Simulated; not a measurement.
# K, PBE: a self-consistent calculation at fixed positions

Program: an electronic-structure code (development build), plane waves with its own PAW datasets. The cell matches entry 9011005 of the Crystallography Open Database, at 1.093 times its volume per atom.

## Input

Lengths are in Å, energies in eV and positions fractional. Keys for the starting density, mixing and convergence are left out.

```yaml
crystal:
  lattice:
    - [-2.691244, 2.691244, 2.691244]
    - [2.691244, -2.691244, 2.691244]
    - [2.691244, 2.691244, -2.691244]
  atoms:
    - { symbol: K, position: [0.0, 0.0, 0.0] }
kpoints:
  mp_grid: { grid: [5, 5, 5], shift: [0.5, 0.5, 0.5] }
magnetization:
  spin_polarized: false
scf:
  occupations: { method: fermi_dirac }
  lower_state_search: "off"
hamiltonian:
  pseudopotentials: { kind: paw }
  xc: pbe
basis:
  ecutwfc: 420
```

## Result

- Free energy: -1537.7764 eV per cell, -1537.7764 eV per atom (its zero depends on the PAW datasets)
- Energy extrapolated to zero smearing: -1537.7585 eV per cell
- Valence electrons: 9
- k-points at the start of the run: 10
- Spin: not polarised

Electrons near each atom are the smooth valence density's integral over a sphere (radii in Å: K 1.40). The spheres may overlap, only waves up to 11 Å⁻¹ are summed, and the values aren't ionic charges.

| Atom | Electrons |
|---|---|
| K 1 | 7.80 |

Long-wave Fourier components of the smooth valence density, as its integral over the cell times exp(-iG·r), in electrons:

| h k l | d, Å | Re | Im |
|---|---|---|---|
| 0 0 1 | 3.806 | 5.97 | 0.00 |
| 0 1 0 | 3.806 | 5.97 | 0.00 |
| 0 1 -1 | 3.806 | 5.97 | 0.00 |
| 1 0 0 | 3.806 | 5.97 | 0.00 |
| 1 0 -1 | 3.806 | 5.97 | 0.00 |
| 1 -1 0 | 3.806 | 5.97 | 0.00 |
| 1 1 -1 | 2.691 | 4.55 | 0.00 |
| 1 -1 1 | 2.691 | 4.55 | 0.00 |
| 1 -1 -1 | 2.691 | 4.55 | 0.00 |
| 0 1 1 | 2.197 | 3.49 | 0.00 |
| 0 1 -2 | 2.197 | 3.49 | 0.00 |
| 0 2 -1 | 2.197 | 3.49 | 0.00 |
| 1 0 1 | 2.197 | 3.49 | 0.00 |
| 1 0 -2 | 2.197 | 3.49 | 0.00 |

This state isn't known to be the ground state.
